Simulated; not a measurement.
# LaZn5, PBE: a self-consistent calculation at fixed positions

Program: an electronic-structure code (development build), plane waves with its own PAW datasets. The cell is a known structure type with other elements put in, at an estimated volume. It was generated, and needn't be a real material.

## Input

Lengths are in Å, energies in eV and positions fractional. Keys for the starting density, mixing and convergence are left out.

```yaml
crystal:
  lattice:
    - [2.720379, 4.711832, 0.0]
    - [-2.720379, 4.711832, 0.0]
    - [0.0, 0.0, 4.274596]
  atoms:
    - { symbol: La, position: [0.0, 0.0, 0.0] }
    - { symbol: Zn, position: [0.5, 0.5, 0.5] }
    - { symbol: Zn, position: [0.5, 0.0, 0.5] }
    - { symbol: Zn, position: [0.0, 0.5, 0.5] }
    - { symbol: Zn, position: [0.3333, 0.3334, 0.0] }
    - { symbol: Zn, position: [0.6666, 0.6667, 0.0] }
kpoints:
  mp_grid: { grid: [4, 4, 4], shift: [0.0, 0.0, 0.5] }
magnetization:
  spin_polarized: false
scf:
  occupations: { method: fermi_dirac }
  lower_state_search: "off"
hamiltonian:
  pseudopotentials: { kind: paw }
  xc: pbe
basis:
  ecutwfc: 420
```

## Result

- Free energy: -22847.1271 eV per cell, -3807.8545 eV per atom (its zero depends on the PAW datasets)
- Energy extrapolated to zero smearing: -22847.0823 eV per cell
- Valence electrons: 71
- k-points at the start of the run: 14
- Spin: not polarised

Electrons near each atom are the smooth valence density's integral over a sphere (radii in Å: La 1.40, Zn 1.40). The spheres may overlap, only waves up to 11 Å⁻¹ are summed, and the values aren't ionic charges.

| Atom | Electrons |
|---|---|
| La 1 | 8.21 |
| Zn 2 | 11.36 |
| Zn 3 | 11.36 |
| Zn 4 | 11.36 |
| Zn 5 | 11.43 |
| Zn 6 | 11.43 |

Long-wave Fourier components of the smooth valence density, as its integral over the cell times exp(-iG·r), in electrons:

| h k l | d, Å | Re | Im |
|---|---|---|---|
| 0 1 0 | 4.712 | -13.4 | 0.00 |
| 1 0 0 | 4.712 | -13.4 | 0.00 |
| 1 1 0 | 4.712 | -13.4 | 0.00 |
| 0 0 1 | 4.275 | -3.56 | 0.00 |
| 0 1 1 | 3.166 | 4.30 | 0.00 |
| 0 1 -1 | 3.166 | 4.30 | 0.00 |
| 1 0 1 | 3.166 | 4.30 | 0.00 |
| 1 0 -1 | 3.166 | 4.30 | 0.00 |
| 1 1 1 | 3.166 | 4.31 | 0.00 |
| 1 1 -1 | 3.166 | 4.31 | 0.00 |
| 1 -1 0 | 2.720 | 11.2 | 0.01 |
| 1 2 0 | 2.720 | 11.2 | -0.01 |
| 2 1 0 | 2.720 | 11.2 | 0.01 |
| 0 2 0 | 2.356 | 16.8 | 0.00 |

This state isn't known to be the ground state.
